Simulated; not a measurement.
# Na4Sc4Se8, a composed functional: a self-consistent calculation at fixed positions

Program: an electronic-structure code (development build), plane waves with its own PAW datasets. The cell is a slab in vacuum. It was generated, and needn't be a real material.

## Input

Lengths are in Å, energies in eV and positions fractional. Keys for the starting density, mixing and convergence are left out.

```yaml
crystal:
  lattice:
    - [3.873471, 0.0, 0.0]
    - [-0.307354, -7.296233, 0.0]
    - [0.0, 0.0, 29.27533712]
  atoms:
    - { symbol: Na, position: [0.647736, 0.919362, 0.35669845] }
    - { symbol: Na, position: [0.10707, 0.752026, 0.4808216] }
    - { symbol: Na, position: [0.681991, 0.633164, 0.58360996] }
    - { symbol: Na, position: [0.237329, 0.443446, 0.69691421] }
    - { symbol: Sc, position: [0.111586, 0.403576, 0.3539375] }
    - { symbol: Sc, position: [0.6066, 0.240988, 0.46969333] }
    - { symbol: Sc, position: [0.215582, 0.131926, 0.57767365] }
    - { symbol: Sc, position: [0.745169, 0.940989, 0.70965322] }
    - { symbol: Se, position: [0.155466, 0.698673, 0.2916148] }
    - { symbol: Se, position: [0.630473, 0.558221, 0.40821361] }
    - { symbol: Se, position: [0.170787, 0.386814, 0.51897901] }
    - { symbol: Se, position: [0.633297, 0.291057, 0.63857294] }
    - { symbol: Se, position: [0.649161, 0.244395, 0.29034679] }
    - { symbol: Se, position: [0.146076, 0.087528, 0.41718974] }
    - { symbol: Se, position: [0.708902, 0.945385, 0.53337132] }
    - { symbol: Se, position: [0.187918, 0.804906, 0.64394868] }
kpoints:
  mp_grid: { grid: [5, 3, 1], shift: [0.5, 0.0, 0.0] }
magnetization:
  spin_polarized: false
scf:
  occupations: { method: gaussian, width: 0.0414 }
  lower_state_search: "off"
hamiltonian:
  pseudopotentials: { kind: paw }
  xc: { exchange: rpw86, correlation: pbe }
efield:
  axis: 3
  dipole_correction: true
basis:
  ecutwfc: 420
```

## Result

- Free energy: -58641.9742 eV per cell, -3665.1234 eV per atom (its zero depends on the PAW datasets)
- Energy extrapolated to zero smearing: -58641.9679 eV per cell
- Valence electrons: 208
- k-points at the start of the run: 8
- Spin: not polarised

Electrons near each atom are the smooth valence density's integral over a sphere (radii in Å: Na 1.40, Sc 1.40, Se 1.40). The spheres may overlap, only waves up to 11 Å⁻¹ are summed, and the values aren't ionic charges.

| Atom | Electrons |
|---|---|
| Na 1 | 8.26 |
| Na 2 | 8.31 |
| Na 3 | 8.30 |
| Na 4 | 8.28 |
| Sc 5 | 9.34 |
| Sc 6 | 9.53 |
| Sc 7 | 9.52 |
| Sc 8 | 9.19 |
| Se 9 | 14.65 |
| Se 10 | 15.05 |
| Se 11 | 15.22 |
| Se 12 | 15.05 |
| Se 13 | 14.74 |
| Se 14 | 15.11 |
| Se 15 | 15.16 |
| Se 16 | 14.99 |

Long-wave Fourier components of the smooth valence density, as its integral over the cell times exp(-iG·r), in electrons:

| h k l | d, Å | Re | Im |
|---|---|---|---|
| 0 0 1 | 29.275 | -142 | -7.74 |
| 0 0 2 | 14.638 | 18.0 | 0.29 |
| 0 0 3 | 9.758 | 37.9 | 10.8 |
| 0 0 4 | 7.319 | -8.48 | -5.32 |
| 0 1 0 | 7.296 | 0.79 | -11.5 |
| 0 1 1 | 7.080 | -6.46 | 20.8 |
| 0 1 -1 | 7.080 | 1.63 | 0.71 |
| 0 1 2 | 6.530 | 9.16 | -16.7 |
| 0 1 -2 | 6.530 | 2.36 | -0.32 |
| 0 0 5 | 5.855 | -24.1 | -9.69 |
| 0 1 3 | 5.843 | -7.47 | 5.93 |
| 0 1 -3 | 5.843 | -6.34 | 4.70 |
| 0 1 4 | 5.167 | 3.81 | -2.57 |
| 0 1 -4 | 5.167 | 2.48 | -2.37 |

This state isn't known to be the ground state.
